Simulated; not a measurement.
# Ni2C2O6, RPBE: a self-consistent calculation at fixed positions

Program: an electronic-structure code (development build), plane waves with its own PAW datasets. The cell is strained, with displaced atoms. It was generated, and needn't be a real material.

## Input

Lengths are in Å, energies in eV and positions fractional. Keys for the starting density, mixing and convergence are left out.

```yaml
crystal:
  lattice:
    - [2.277023, 3.869204, 0.106856]
    - [-2.442376, 3.96467, 0.023569]
    - [-2.298352, 1.433756, 5.048335]
  atoms:
    - { symbol: Ni, position: [0.023049, 0.978527, 0.011833], spin: 2.0 }
    - { symbol: Ni, position: [0.504205, 0.991163, 0.494733], spin: -2.0 }
    - { symbol: C, position: [0.246497, 0.502613, 0.739024], spin: 0.0 }
    - { symbol: C, position: [0.755889, 0.511724, 0.229945], spin: 0.0 }
    - { symbol: O, position: [0.53484, 0.211744, 0.751391], spin: 0.0 }
    - { symbol: O, position: [0.240142, 0.774175, 0.745318], spin: 0.0 }
    - { symbol: O, position: [0.949192, 0.514133, 0.754646], spin: 0.0 }
    - { symbol: O, position: [0.44892, 0.803052, 0.251362], spin: 0.0 }
    - { symbol: O, position: [0.754464, 0.219658, 0.256043], spin: 0.0 }
    - { symbol: O, position: [0.038758, 0.47682, 0.271668], spin: 0.0 }
kpoints:
  mp_grid: { grid: [5, 5, 4], shift: [0.0, 0.0, 0.5] }
magnetization:
  spin_polarized: true
  magnetic_field: 70.64
scf:
  occupations: { method: fermi_dirac, width: 0.0651 }
hamiltonian:
  pseudopotentials: { kind: paw }
  xc: rpbe
basis:
  ecutwfc: 420
```

## Result

- Free energy: -15604.1973 eV per cell, -1560.4197 eV per atom (its zero depends on the PAW datasets)
- Energy extrapolated to zero smearing: -15604.1973 eV per cell
- Valence electrons: 80
- k-points at the start of the run: 50
- Spin: collinear
- Total spin moment of the cell: about 0.0 μB

Electrons near each atom are the smooth valence density's integral over a sphere (radii in Å: Ni 1.38, C 1.06, O 0.95). The spheres may overlap, only waves up to 11 Å⁻¹ are summed, and the values aren't ionic charges. The spin moments are the program's own, from other spheres that don't overlap.

| Atom | Electrons | Spin moment, μB |
|---|---|---|
| Ni 1 | 17.37 | 1.53 |
| Ni 2 | 17.56 | -1.53 |
| C 3 | 5.73 | 0.00 |
| C 4 | 5.63 | 0.00 |
| O 5 | 5.88 | -0.01 |
| O 6 | 6.01 | -0.01 |
| O 7 | 5.94 | 0.01 |
| O 8 | 5.79 | 0.01 |
| O 9 | 5.95 | 0.00 |
| O 10 | 6.07 | 0.00 |

Long-wave Fourier components of the smooth valence density, as the integral over the cell of the density times exp(-iG·r), in electrons:

| h k l | d, Å | Re | Im |
|---|---|---|---|
| 0 0 1 | 5.064 | -0.81 | -1.60 |
| 0 1 1 | 3.958 | -0.91 | -1.10 |
| 1 0 0 | 3.882 | 0.38 | -1.86 |
| 1 1 0 | 3.759 | -0.36 | -0.87 |
| 0 1 0 | 3.640 | 18.8 | 2.58 |
| 1 1 1 | 3.527 | 17.3 | -0.50 |
| 1 0 -1 | 3.448 | 19.0 | -1.20 |
| 1 0 1 | 2.810 | 32.8 | -2.32 |
| 0 1 2 | 2.772 | 34.5 | 0.90 |
| 1 1 -1 | 2.681 | 34.8 | 0.19 |
| 0 0 2 | 2.532 | -2.08 | -0.18 |
| 0 1 -1 | 2.461 | 1.06 | 2.86 |
| 1 1 2 | 2.440 | -0.24 | -4.03 |
| 1 0 -2 | 2.358 | -0.11 | 0.23 |

This state isn't known to be the ground state.
